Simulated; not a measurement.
# Tl2Ba3Cl2O5, PBE: a self-consistent calculation at fixed positions

Program: an electronic-structure code (development build), plane waves with its own PAW datasets. The cell is strained, with displaced atoms. It was generated, and needn't be a real material.

## Input

Lengths are in Å, energies in eV and positions fractional. Keys for the starting density, mixing and convergence are left out.

```yaml
crystal:
  lattice:
    - [-0.077057, 4.487966, 0.111378]
    - [4.264215, -0.077057, -0.051959]
    - [2.245082, 1.880698, -11.937131]
  atoms:
    - { symbol: Tl, position: [0.59007, 0.584795, 0.836547] }
    - { symbol: Tl, position: [0.409865, 0.409203, 0.165385] }
    - { symbol: Ba, position: [0.005726, 0.025474, 0.996958] }
    - { symbol: Ba, position: [0.161915, 0.173405, 0.680365] }
    - { symbol: Ba, position: [0.848586, 0.854906, 0.319077] }
    - { symbol: Cl, position: [0.727947, 0.696177, 0.576228] }
    - { symbol: Cl, position: [0.275054, 0.296306, 0.426305] }
    - { symbol: O, position: [0.505916, 0.454889, 0.99387] }
    - { symbol: O, position: [0.582114, 0.096207, 0.822004] }
    - { symbol: O, position: [0.092903, 0.586704, 0.817169] }
    - { symbol: O, position: [0.40719, 0.909088, 0.180018] }
    - { symbol: O, position: [0.909689, 0.429543, 0.184092] }
kpoints:
  mp_grid: { grid: [4, 4, 2], shift: [0.0, 0.0, 0.5] }
magnetization:
  spin_polarized: false
scf:
  occupations: { method: gaussian, width: 0.0321 }
  lower_state_search: "off"
hamiltonian:
  pseudopotentials: { kind: paw }
  xc: pbe
total_charge: -1
basis:
  ecutwfc: 420
```

## Result

- Free energy: -45730.5778 eV per cell, -3810.8815 eV per atom (its zero depends on the PAW datasets)
- Energy extrapolated to zero smearing: -45730.5776 eV per cell
- Valence electrons: 101
- k-points at the start of the run: 16
- Spin: not polarised

Electrons near each atom are the smooth valence density's integral over a sphere (radii in Å: Tl 1.40, Ba 1.40, Cl 1.28, O 0.95). The spheres may overlap, only waves up to 11 Å⁻¹ are summed, and the values aren't ionic charges.

| Atom | Electrons |
|---|---|
| Tl 1 | 11.88 |
| Tl 2 | 11.68 |
| Ba 3 | 7.37 |
| Ba 4 | 7.43 |
| Ba 5 | 7.43 |
| Cl 6 | 6.28 |
| Cl 7 | 6.28 |
| O 8 | 5.81 |
| O 9 | 5.66 |
| O 10 | 5.64 |
| O 11 | 5.66 |
| O 12 | 5.63 |

Long-wave Fourier components of the smooth valence density, as its integral over the cell times exp(-iG·r), in electrons:

| h k l | d, Å | Re | Im |
|---|---|---|---|
| 0 0 1 | 11.953 | 18.0 | 0.36 |
| 0 0 2 | 5.976 | -14.6 | 0.84 |
| 1 0 0 | 4.446 | -10.7 | -0.59 |
| 1 0 1 | 4.364 | -13.6 | -0.49 |
| 0 1 1 | 4.212 | -10.7 | -2.96 |
| 0 1 0 | 4.178 | -12.9 | -2.92 |
| 1 0 -1 | 3.994 | -4.79 | 0.51 |
| 0 0 3 | 3.984 | -18.9 | 1.60 |
| 1 0 2 | 3.823 | -4.88 | 0.01 |
| 0 1 2 | 3.795 | -3.62 | -1.67 |
| 0 1 -1 | 3.721 | -3.66 | -1.06 |
| 1 0 -2 | 3.357 | 7.51 | 0.69 |
| 0 1 3 | 3.219 | 7.66 | -2.73 |
| 1 0 3 | 3.189 | 6.07 | 0.01 |

This state isn't known to be the ground state.
